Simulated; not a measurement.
# AsSc, PBEsol: a self-consistent calculation at fixed positions

Program: an electronic-structure code (development build), plane waves with its own PAW datasets. The cell is a known structure type with other elements put in, at an estimated volume. It was generated, and needn't be a real material.

## Input

Lengths are in Å, energies in eV and positions fractional. Keys for the starting density, mixing and convergence are left out.

```yaml
crystal:
  lattice:
    - [0.0, 2.727589, 2.727589]
    - [2.727589, 0.0, 2.727589]
    - [2.727589, 2.727589, 0.0]
  atoms:
    - { symbol: As, position: [0.5, 0.5, 0.5] }
    - { symbol: Sc, position: [0.0, 0.0, 0.0] }
kpoints:
  mp_grid: { grid: [6, 6, 6], shift: [0.0, 0.0, 0.0] }
magnetization:
  spin_polarized: false
scf:
  occupations: { method: fermi_dirac, width: 0.1025 }
  lower_state_search: "off"
hamiltonian:
  pseudopotentials: { kind: paw }
  xc: pbesol
basis:
  ecutwfc: 420
```

## Result

- Free energy: -6927.2286 eV per cell, -3463.6143 eV per atom (its zero depends on the PAW datasets)
- Energy extrapolated to zero smearing: -6927.2219 eV per cell
- Valence electrons: 26
- k-points at the start of the run: 16
- Spin: not polarised

Electrons near each atom are the smooth valence density's integral over a sphere (radii in Å: As 1.40, Sc 1.40). The spheres may overlap, only waves up to 11 Å⁻¹ are summed, and the values aren't ionic charges.

| Atom | Electrons |
|---|---|
| As 1 | 14.30 |
| Sc 2 | 9.57 |

Long-wave Fourier components of the smooth valence density, as its integral over the cell times exp(-iG·r), in electrons:

| h k l | d, Å | Re | Im |
|---|---|---|---|
| 1 1 1 | 3.150 | -3.89 | 0.00 |
| 0 0 1 | 3.150 | -3.89 | 0.00 |
| 0 1 0 | 3.150 | -3.89 | 0.00 |
| 1 0 0 | 3.150 | -3.89 | 0.00 |
| 0 1 1 | 2.728 | 15.2 | 0.00 |
| 1 0 1 | 2.728 | 15.2 | 0.00 |
| 1 1 0 | 2.728 | 15.2 | 0.00 |
| 1 1 2 | 1.929 | 10.7 | 0.00 |
| 1 2 1 | 1.929 | 10.7 | 0.00 |
| 1 -1 0 | 1.929 | 10.7 | 0.00 |
| 2 1 1 | 1.929 | 10.7 | 0.00 |
| 0 1 -1 | 1.929 | 10.7 | 0.00 |
| 1 0 -1 | 1.929 | 10.7 | 0.00 |
| 0 1 2 | 1.645 | -2.72 | 0.00 |

This state isn't known to be the ground state.
